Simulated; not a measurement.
# KCrP6Cs2, a composed functional: a self-consistent calculation at fixed positions

Program: an electronic-structure code (development build), plane waves with its own PAW datasets. The cell is a known structure type with other elements put in, at an estimated volume. It was generated, and needn't be a real material.

## Input

Lengths are in Å, energies in eV and positions fractional. Keys for the starting density, mixing and convergence are left out.

```yaml
crystal:
  lattice:
    - [0.0, 4.848944, 4.848944]
    - [4.848944, 0.0, 4.848944]
    - [4.848944, 4.848944, 0.0]
  atoms:
    - { symbol: K, position: [0.5, 0.5, 0.5] }
    - { symbol: Cr, position: [0.0, 0.0, 0.0] }
    - { symbol: P, position: [0.785, 0.215, 0.215] }
    - { symbol: P, position: [0.215, 0.785, 0.215] }
    - { symbol: P, position: [0.215, 0.785, 0.785] }
    - { symbol: P, position: [0.785, 0.215, 0.785] }
    - { symbol: P, position: [0.215, 0.215, 0.785] }
    - { symbol: P, position: [0.785, 0.785, 0.215] }
    - { symbol: Cs, position: [0.25, 0.25, 0.25] }
    - { symbol: Cs, position: [0.75, 0.75, 0.75] }
kpoints:
  mp_grid: { grid: [3, 3, 3], shift: [0.0, 0.0, 0.0] }
magnetization:
  spin_polarized: false
scf:
  occupations: { method: gaussian, width: 0.0163 }
  lower_state_search: "off"
hamiltonian:
  pseudopotentials: { kind: paw }
  xc: { exchange: r2scan, correlation: pbesol }
basis:
  ecutwfc: 500
```

## Result

- Free energy: -20888.0769 eV per cell, -2088.8077 eV per atom (its zero depends on the PAW datasets)
- Energy extrapolated to zero smearing: -20888.0752 eV per cell
- Valence electrons: 71
- k-points at the start of the run: 4
- Spin: not polarised

Electrons near each atom are the smooth valence density's integral over a sphere (radii in Å: K 1.40, Cr 1.40, P 1.39, Cs 1.40). The spheres may overlap, only waves up to 11 Å⁻¹ are summed, and the values aren't ionic charges.

| Atom | Electrons |
|---|---|
| K 1 | 8.14 |
| Cr 2 | 15.37 |
| P 3 | 4.51 |
| P 4 | 4.51 |
| P 5 | 4.51 |
| P 6 | 4.51 |
| P 7 | 4.51 |
| P 8 | 4.51 |
| Cs 9 | 6.74 |
| Cs 10 | 6.74 |

Long-wave Fourier components of the smooth valence density, as its integral over the cell times exp(-iG·r), in electrons:

| h k l | d, Å | Re | Im |
|---|---|---|---|
| 0 0 1 | 5.599 | 9.80 | 0.00 |
| 0 1 0 | 5.599 | 9.80 | 0.00 |
| 1 0 0 | 5.599 | 9.80 | 0.00 |
| 1 1 1 | 5.599 | 9.80 | 0.00 |
| 0 1 1 | 4.849 | 14.9 | 0.00 |
| 1 0 1 | 4.849 | 14.9 | 0.00 |
| 1 1 0 | 4.849 | 14.9 | 0.00 |
| 0 1 -1 | 3.429 | 19.8 | 0.00 |
| 1 0 -1 | 3.429 | 19.8 | 0.00 |
| 1 1 2 | 3.429 | 19.8 | 0.00 |
| 1 2 1 | 3.429 | 19.8 | 0.00 |
| 1 -1 0 | 3.429 | 19.8 | 0.00 |
| 2 1 1 | 3.429 | 19.8 | 0.00 |
| 0 1 2 | 2.924 | 3.78 | 0.00 |

This state isn't known to be the ground state.
